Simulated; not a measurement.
# Si4Ir4Ho4, PBE: a self-consistent calculation at fixed positions

Program: an electronic-structure code (development build), plane waves with its own PAW datasets. The cell is a slab in vacuum. It was generated, and needn't be a real material.

## Input

Lengths are in Å, energies in eV and positions fractional. Keys for the starting density, mixing and convergence are left out.

```yaml
crystal:
  lattice:
    - [4.209695, 0.0, 0.0]
    - [0.190818, 7.51961, 0.0]
    - [0.0, 0.0, 19.85641]
  atoms:
    - { symbol: Si, position: [0.266005, 0.412476, 0.070337] }
    - { symbol: Si, position: [0.811321, 0.902909, 0.052295] }
    - { symbol: Si, position: [0.22875, 0.110725, 0.246304] }
    - { symbol: Si, position: [0.721618, 0.630244, 0.230388] }
    - { symbol: Ir, position: [0.26101, 0.055618, 0.026653] }
    - { symbol: Ir, position: [0.737794, 0.5579, 0.09951] }
    - { symbol: Ir, position: [0.254534, 0.44971, 0.203332] }
    - { symbol: Ir, position: [0.711867, 0.930172, 0.270091] }
    - { symbol: Ho, position: [0.204163, 0.70576, 0.326962] }
    - { symbol: Ho, position: [0.722611, 0.191642, 0.144259] }
    - { symbol: Ho, position: [0.213907, 0.814245, 0.146794] }
    - { symbol: Ho, position: [0.730191, 0.332148, 0.318826] }
kpoints:
  mp_grid: { grid: [4, 3, 1], shift: [0.0, 0.5, 0.0] }
magnetization:
  spin_polarized: false
scf:
  occupations: { method: fermi_dirac }
  lower_state_search: "off"
hamiltonian:
  pseudopotentials: { kind: paw }
  xc: pbe
basis:
  ecutwfc: 420
```

## Result

- Free energy: -95555.9368 eV per cell, -7962.9947 eV per atom (its zero depends on the PAW datasets)
- Energy extrapolated to zero smearing: -95554.5397 eV per cell
- Valence electrons: 168
- k-points at the start of the run: 7
- Spin: not polarised

Electrons near each atom are the smooth valence density's integral over a sphere (radii in Å: Si 1.40, Ir 1.40, Ho 1.40). The spheres may overlap, only waves up to 11 Å⁻¹ are summed, and the values aren't ionic charges.

| Atom | Electrons |
|---|---|
| Si 1 | 3.36 |
| Si 2 | 3.48 |
| Si 3 | 3.40 |
| Si 4 | 3.70 |
| Ir 5 | 15.82 |
| Ir 6 | 15.98 |
| Ir 7 | 15.98 |
| Ir 8 | 16.02 |
| Ho 9 | 19.01 |
| Ho 10 | 19.03 |
| Ho 11 | 19.09 |
| Ho 12 | 18.96 |

Long-wave Fourier components of the smooth valence density, as its integral over the cell times exp(-iG·r), in electrons:

| h k l | d, Å | Re | Im |
|---|---|---|---|
| 0 0 1 | 19.856 | 47.8 | -126 |
| 0 0 2 | 9.928 | -45.3 | -38.5 |
| 0 1 0 | 7.520 | -0.73 | 4.02 |
| 0 1 1 | 7.032 | 16.9 | 3.53 |
| 0 1 -1 | 7.032 | 5.88 | -12.3 |
| 0 0 3 | 6.619 | 5.89 | -4.49 |
| 0 1 2 | 5.994 | 9.35 | -9.20 |
| 0 1 -2 | 5.994 | 16.0 | -1.44 |
| 0 1 3 | 4.968 | 6.88 | 3.73 |
| 0 1 -3 | 4.968 | 5.35 | -0.02 |
| 0 0 4 | 4.964 | -16.8 | -30.8 |
| 1 0 0 | 4.208 | -1.32 | 0.33 |
| 0 1 4 | 4.143 | 23.1 | -5.41 |
| 0 1 -4 | 4.143 | 11.7 | -6.49 |

This state isn't known to be the ground state.
